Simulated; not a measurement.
# Se4Sb4I4, r2SCAN: a self-consistent calculation at fixed positions

Program: an electronic-structure code (development build), plane waves with its own PAW datasets. The cell is a known structure type with other elements put in, at an estimated volume. It was generated, and needn't be a real material.

## Input

Lengths are in Å, energies in eV and positions fractional. Keys for the starting density, mixing and convergence are left out.

```yaml
crystal:
  lattice:
    - [8.638993, 0.0, 0.0]
    - [0.0, 10.277247, 0.0]
    - [0.0, 0.0, 4.233005]
  atoms:
    - { symbol: Se, position: [0.835, 0.06, 0.25] }
    - { symbol: Se, position: [0.165, 0.94, 0.75] }
    - { symbol: Se, position: [0.335, 0.44, 0.25] }
    - { symbol: Se, position: [0.665, 0.56, 0.75] }
    - { symbol: Sb, position: [0.118, 0.13, 0.25] }
    - { symbol: Sb, position: [0.882, 0.87, 0.75] }
    - { symbol: Sb, position: [0.618, 0.37, 0.25] }
    - { symbol: Sb, position: [0.382, 0.63, 0.75] }
    - { symbol: I, position: [0.515, 0.825, 0.25] }
    - { symbol: I, position: [0.485, 0.175, 0.75] }
    - { symbol: I, position: [0.015, 0.675, 0.25] }
    - { symbol: I, position: [0.985, 0.325, 0.75] }
kpoints:
  mp_grid: { grid: [2, 2, 4], shift: [0.5, 0.5, 0.0] }
magnetization:
  spin_polarized: false
scf:
  occupations: { method: fermi_dirac }
  lower_state_search: "off"
hamiltonian:
  pseudopotentials: { kind: paw }
  xc: r2scan
basis:
  ecutwfc: 500
```

## Result

- Free energy: -78025.0043 eV per cell, -6502.0837 eV per atom (its zero depends on the PAW datasets)
- Energy extrapolated to zero smearing: -78025.0042 eV per cell
- Valence electrons: 192
- k-points at the start of the run: 3
- Spin: not polarised

Electrons near each atom are the smooth valence density's integral over a sphere (radii in Å: Se 1.40, Sb 1.40, I 1.40). The spheres may overlap, only waves up to 11 Å⁻¹ are summed, and the values aren't ionic charges.

| Atom | Electrons |
|---|---|
| Se 1 | 14.98 |
| Se 2 | 14.98 |
| Se 3 | 14.98 |
| Se 4 | 14.98 |
| Sb 5 | 12.87 |
| Sb 6 | 12.87 |
| Sb 7 | 12.87 |
| Sb 8 | 12.87 |
| I 9 | 15.08 |
| I 10 | 15.08 |
| I 11 | 15.08 |
| I 12 | 15.08 |

Long-wave Fourier components of the smooth valence density, as its integral over the cell times exp(-iG·r), in electrons:

| h k l | d, Å | Re | Im |
|---|---|---|---|
| 1 1 0 | 6.613 | 26.7 | 0.00 |
| 1 -1 0 | 6.613 | 26.7 | 0.00 |
| 0 2 0 | 5.139 | 4.39 | 0.00 |
| 1 2 0 | 4.416 | -3.13 | 0.00 |
| 1 -2 0 | 4.416 | 3.13 | 0.00 |
| 2 0 0 | 4.319 | 29.4 | 0.00 |
| 2 1 0 | 3.982 | -6.32 | 0.00 |
| 2 -1 0 | 3.982 | 6.32 | 0.00 |
| 0 1 1 | 3.914 | -5.44 | 0.00 |
| 0 1 -1 | 3.914 | 5.44 | 0.00 |
| 1 1 1 | 3.565 | 21.9 | 0.00 |
| 1 1 -1 | 3.565 | -21.9 | 0.00 |
| 1 -1 1 | 3.565 | 21.9 | 0.00 |
| 1 -1 -1 | 3.565 | -21.9 | 0.00 |

This state isn't known to be the ground state.
